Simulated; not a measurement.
# Na2Au2O4, a composed functional: a self-consistent calculation at fixed positions

Program: an electronic-structure code (development build), plane waves with its own PAW datasets. The cell is strained, with displaced atoms. It was generated, and needn't be a real material.

## Input

Lengths are in Å, energies in eV and positions fractional. Keys for the starting density, mixing and convergence are left out.

```yaml
crystal:
  lattice:
    - [4.008488, -0.029271, 0.047629]
    - [2.046972, -5.693161, 0.156649]
    - [-0.069507, 0.132799, -5.777569]
  atoms:
    - { symbol: Na, position: [0.331194, 0.377871, 0.749435] }
    - { symbol: Na, position: [0.728752, 0.627903, 0.253643] }
    - { symbol: Au, position: [0.986464, 0.016286, 0.766776] }
    - { symbol: Au, position: [0.983101, 0.955181, 0.253722] }
    - { symbol: O, position: [0.113469, 0.728377, 0.013039] }
    - { symbol: O, position: [0.92187, 0.190965, 0.497794] }
    - { symbol: O, position: [0.880518, 0.226191, 0.976634] }
    - { symbol: O, position: [0.100128, 0.743973, 0.506935] }
kpoints:
  mp_grid: { grid: [5, 3, 3], shift: [0.0, 0.5, 0.0] }
magnetization:
  spin_polarized: false
scf:
  occupations: { method: fermi_dirac }
  lower_state_search: "off"
hamiltonian:
  pseudopotentials: { kind: paw }
  xc: { exchange: { b88: 0.4, rpw86: 0.6 }, correlation: vwn5 }
basis:
  ecutwfc: 420
```

## Result

- Free energy: -31933.2365 eV per cell, -3991.6546 eV per atom (its zero depends on the PAW datasets)
- Energy extrapolated to zero smearing: -31933.2358 eV per cell
- Valence electrons: 80
- k-points at the start of the run: 23
- Spin: not polarised

Electrons near each atom are the smooth valence density's integral over a sphere (radii in Å: Na 1.40, Au 1.40, O 0.95). The spheres may overlap, only waves up to 11 Å⁻¹ are summed, and the values aren't ionic charges.

| Atom | Electrons |
|---|---|
| Na 1 | 8.26 |
| Na 2 | 8.38 |
| Au 3 | 18.93 |
| Au 4 | 18.55 |
| O 5 | 5.73 |
| O 6 | 5.78 |
| O 7 | 5.94 |
| O 8 | 5.68 |

Long-wave Fourier components of the smooth valence density, as its integral over the cell times exp(-iG·r), in electrons:

| h k l | d, Å | Re | Im |
|---|---|---|---|
| 0 0 1 | 5.772 | 1.07 | 0.43 |
| 0 1 0 | 5.674 | 22.2 | 3.52 |
| 0 1 -1 | 4.143 | -17.1 | -0.99 |
| 0 1 1 | 3.956 | 16.2 | -0.28 |
| 1 1 0 | 3.795 | 33.2 | 8.31 |
| 1 0 0 | 3.762 | 38.5 | 2.99 |
| 1 1 -1 | 3.227 | 7.74 | -3.57 |
| 1 0 -1 | 3.161 | -12.3 | 2.75 |
| 1 0 1 | 3.142 | 12.4 | -1.58 |
| 1 1 1 | 3.118 | -5.45 | 3.85 |
| 0 0 2 | 2.886 | -17.9 | 3.43 |
| 0 2 0 | 2.837 | 4.20 | -2.06 |
| 1 2 0 | 2.770 | 19.9 | -1.03 |
| 1 -1 0 | 2.732 | 23.3 | -0.26 |

This state isn't known to be the ground state.
